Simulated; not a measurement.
# CoO3Ca2, a composed functional: a self-consistent calculation at fixed positions

Program: an electronic-structure code (development build), plane waves with its own PAW datasets. The cell is strained, with displaced atoms. It was generated, and needn't be a real material.

## Input

Lengths are in Å, energies in eV and positions fractional. Keys for the starting density, mixing and convergence are left out.

```yaml
crystal:
  lattice:
    - [2.393332, 2.300785, -0.000345]
    - [2.422711, -2.331941, 0.01085]
    - [1.506372, 0.016469, -11.023542]
  atoms:
    - { symbol: Co, position: [0.716003, 0.671516, 0.494025], spin: 3.0 }
    - { symbol: O, position: [0.154274, 0.181814, 0.516175] }
    - { symbol: O, position: [0.811455, 0.830684, 0.320607] }
    - { symbol: Ca, position: [0.333499, 0.314881, 0.266736] }
    - { symbol: Ca, position: [0.192823, 0.193085, 0.710062] }
    - { symbol: O, position: [0.696852, 0.731708, 0.657747] }
kpoints:
  mp_grid: { grid: [3, 3, 1], shift: [0, 0, 0] }
magnetization:
  spin_polarized: true
scf:
  occupations: { method: fermi_dirac }
hamiltonian:
  pseudopotentials: { kind: paw }
  xc: { preset: r2scan0, exx: 0.055 }
basis:
  ecutwfc: 500
```

## Result

The hybrid ran on the mesh above. Its free energy and density were then corrected to a 5×5×2 mesh, by adding the change that an r2SCAN run showed between the two meshes.

- Free energy: -10483.5301 eV per cell, -1747.2550 eV per atom (its zero depends on the PAW datasets)
- Valence electrons: 55
- k-points at the start of the run: 5
- Spin: collinear
- Total spin moment of the cell: about 3.3 μB

Electrons near each atom are the smooth valence density's integral over a sphere (radii in Å: Co 1.39, O 0.95, Ca 1.40). The spheres may overlap, only waves up to 11 Å⁻¹ are summed, and the values aren't ionic charges. The spin moments are the program's own, from other spheres that don't overlap.

| Atom | Electrons | Spin moment, μB |
|---|---|---|
| Co 1 | 16.46 | 2.59 |
| O 2 | 5.61 | 0.26 |
| O 3 | 5.69 | 0.06 |
| Ca 4 | 8.45 | -0.01 |
| Ca 5 | 8.62 | 0.00 |
| O 6 | 5.72 | 0.11 |

Long-wave Fourier components of the smooth valence density, as its integral over the cell times exp(-iG·r), in electrons:

| h k l | d, Å | Re | Im |
|---|---|---|---|
| 0 0 1 | 11.027 | -31.6 | -0.63 |
| 0 0 2 | 5.513 | 0.05 | -3.03 |
| 0 0 3 | 3.676 | -1.48 | 3.52 |
| 0 1 0 | 3.346 | -2.59 | 4.86 |
| 1 0 0 | 3.302 | -0.66 | 6.85 |
| 0 1 1 | 3.285 | 3.81 | -7.16 |
| 1 0 1 | 3.250 | 1.30 | -8.61 |
| 0 1 -1 | 3.125 | 2.44 | -11.3 |
| 1 0 -1 | 3.083 | -1.44 | -13.0 |
| 0 1 2 | 2.982 | -6.76 | 11.9 |
| 1 0 2 | 2.960 | -2.03 | 13.6 |
| 0 0 4 | 2.757 | 19.8 | 1.39 |
| 0 1 -2 | 2.753 | -2.66 | 11.5 |
| 1 0 -2 | 2.721 | 2.67 | 12.1 |

This state isn't known to be the ground state. A hybrid can settle in a wrong state on a partly filled d or f shell, so these values are doubtful.
